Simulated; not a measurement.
# O2Er2Se, PBE: a self-consistent calculation at fixed positions

Program: an electronic-structure code (development build), plane waves with its own PAW datasets. The cell is strained, with displaced atoms. It was generated, and needn't be a real material.

## Input

Lengths are in Å, energies in eV and positions fractional. Keys for the starting density, mixing and convergence are left out.

```yaml
crystal:
  lattice:
    - [3.784432, -0.033029, -0.019831]
    - [-1.92082, 3.443449, -0.00011]
    - [-0.035264, -0.020585, 6.653188]
  atoms:
    - { symbol: O, position: [0.315478, 0.734045, 0.629392] }
    - { symbol: O, position: [0.621782, 0.325017, 0.368933] }
    - { symbol: Er, position: [0.314675, 0.637691, 0.312086], spin: 3, spin_axis: [-0.0053, -0.00309, 0.99998] }
    - { symbol: Er, position: [0.64787, 0.37934, 0.719628], spin: -3, spin_axis: [-0.0053, -0.00309, 0.99998] }
    - { symbol: Se, position: [0.974787, 0.983672, 0.985514] }
kpoints:
  mp_grid: { grid: [6, 5, 3], shift: [0.5, 0.0, 0.0] }
magnetization:
  noncollinear: true
  spin_orbit: false
scf:
  occupations: { method: fermi_dirac, width: 0.0373 }
hamiltonian:
  pseudopotentials: { kind: paw }
  xc: pbe
basis:
  ecutwfc: 420
```

## Result

- Free energy: -30787.2120 eV per cell, -6157.4424 eV per atom (its zero depends on the PAW datasets)
- Energy extrapolated to zero smearing: -30787.2112 eV per cell
- Valence electrons: 72
- k-points at the start of the run: 45
- Spin: spinor wavefunctions
- Total spin moment of the cell: about (0.0, 0.0, 0.0) μB

Electrons near each atom are the smooth valence density's integral over a sphere (radii in Å: O 0.95, Er 1.40, Se 1.40). The spheres may overlap, only waves up to 11 Å⁻¹ are summed, and the values aren't ionic charges. The spin moments are the program's own, under a smooth weight round each atom that overlaps its neighbours', so an atom can show some of a neighbour's spin and they needn't add up to the total.

| Atom | Electrons | Spin moment (x, y, z), μB |
|---|---|---|
| O 1 | 5.72 | 0.00, 0.00, -0.02 |
| O 2 | 5.71 | 0.00, 0.00, 0.09 |
| Er 3 | 20.07 | -0.01, -0.01, 2.76 |
| Er 4 | 19.98 | 0.01, 0.01, -2.75 |
| Se 5 | 15.18 | 0.00, 0.00, -0.01 |

Long-wave Fourier components of the smooth valence density, as its integral over the cell times exp(-iG·r), in electrons:

| h k l | d, Å | Re | Im |
|---|---|---|---|
| 0 0 1 | 6.653 | -4.35 | 2.43 |
| 0 1 0 | 3.426 | -12.4 | 2.90 |
| 1 -1 0 | 3.337 | -2.62 | -3.16 |
| 0 0 2 | 3.326 | -14.3 | 7.21 |
| 1 0 0 | 3.289 | -9.21 | -1.05 |
| 0 1 -1 | 3.054 | 4.70 | -2.14 |
| 0 1 1 | 3.039 | 31.9 | -1.00 |
| 1 -1 -1 | 2.990 | -3.82 | -3.48 |
| 1 -1 1 | 2.975 | 38.3 | 3.20 |
| 1 0 -1 | 2.963 | 36.2 | 6.38 |
| 1 0 1 | 2.934 | -0.31 | 4.14 |
| 0 1 -2 | 2.394 | 25.7 | 4.10 |
| 0 1 2 | 2.379 | 20.1 | 0.22 |
| 1 -1 -2 | 2.363 | 21.0 | 3.47 |

This state isn't known to be the ground state. An open f shell has many self-consistent states, and a run often ends in a higher one.
